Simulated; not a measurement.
# Cs3S2Be8H, PBE: a self-consistent calculation at fixed positions

Program: an electronic-structure code (development build), plane waves with its own PAW datasets. The cell is a known structure type with other elements put in, then strained and with its atoms displaced. It was generated, and needn't be a real material.

## Input

Lengths are in Å, energies in eV and positions fractional. Keys for the starting density, mixing and convergence are left out.

```yaml
crystal:
  lattice:
    - [4.998801, 3.071617, 0.162074]
    - [5.11079, -3.262699, 0.040572]
    - [2.849427, -0.205231, -7.674483]
  atoms:
    - { symbol: Cs, position: [0.98988, 0.000665, 0.015281] }
    - { symbol: Cs, position: [0.182899, 0.211236, 0.402114] }
    - { symbol: Cs, position: [0.802293, 0.805977, 0.619546] }
    - { symbol: S, position: [0.422816, 0.417265, 0.781743] }
    - { symbol: S, position: [0.566227, 0.563281, 0.222361] }
    - { symbol: Be, position: [0.688666, 0.280499, 0.308799] }
    - { symbol: Be, position: [0.732598, 0.302666, 0.697643] }
    - { symbol: Be, position: [0.29482, 0.713896, 0.688242] }
    - { symbol: Be, position: [0.273803, 0.694487, 0.306237] }
    - { symbol: Be, position: [0.397945, 0.402666, 0.973775] }
    - { symbol: Be, position: [0.58967, 0.600656, 0.017409] }
    - { symbol: Be, position: [0.267287, 0.307164, 0.732107] }
    - { symbol: Be, position: [0.720306, 0.715874, 0.257265] }
    - { symbol: H, position: [0.477643, 0.512385, 0.008434] }
kpoints:
  mp_grid: { grid: [4, 4, 3], shift: [0.0, 0.5, 0.5] }
magnetization:
  spin_polarized: false
scf:
  occupations: { method: fermi_dirac }
  lower_state_search: "off"
hamiltonian:
  pseudopotentials: { kind: paw }
  xc: pbe
basis:
  ecutwfc: 420
```

## Result

- Free energy: -19541.3073 eV per cell, -1395.8077 eV per atom (its zero depends on the PAW datasets)
- Energy extrapolated to zero smearing: -19541.1658 eV per cell
- Valence electrons: 56
- k-points at the start of the run: 24
- Spin: not polarised

Electrons near each atom are the smooth valence density's integral over a sphere (radii in Å: Cs 1.40, S 1.32, Be 1.31, H 0.66). The spheres may overlap, only waves up to 11 Å⁻¹ are summed, and the values aren't ionic charges.

| Atom | Electrons |
|---|---|
| Cs 1 | 6.77 |
| Cs 2 | 6.76 |
| Cs 3 | 6.75 |
| S 4 | 6.73 |
| S 5 | 6.68 |
| Be 6 | 2.70 |
| Be 7 | 2.37 |
| Be 8 | 2.50 |
| Be 9 | 2.55 |
| Be 10 | 3.55 |
| Be 11 | 3.39 |
| Be 12 | 2.75 |
| Be 13 | 2.36 |
| H 14 | 1.04 |

Long-wave Fourier components of the smooth valence density, as its integral over the cell times exp(-iG·r), in electrons:

| h k l | d, Å | Re | Im |
|---|---|---|---|
| 0 0 1 | 7.726 | -0.60 | 0.09 |
| 0 1 0 | 5.326 | -3.86 | -0.60 |
| 1 0 0 | 5.223 | -2.42 | 0.01 |
| 0 1 1 | 4.910 | -1.27 | 0.58 |
| 1 1 1 | 4.832 | 2.12 | -0.88 |
| 1 1 0 | 4.773 | 6.52 | 1.22 |
| 1 0 1 | 4.657 | -1.86 | 0.30 |
| 1 0 -1 | 4.059 | -1.38 | 0.58 |
| 0 1 -1 | 3.999 | -0.60 | 0.41 |
| 0 0 2 | 3.863 | -2.58 | -0.93 |
| 1 1 2 | 3.644 | 1.69 | -1.51 |
| 1 1 -1 | 3.570 | 18.5 | 1.75 |
| 0 1 2 | 3.509 | 17.1 | -1.79 |
| 1 0 2 | 3.350 | 15.6 | -1.24 |

This state isn't known to be the ground state.
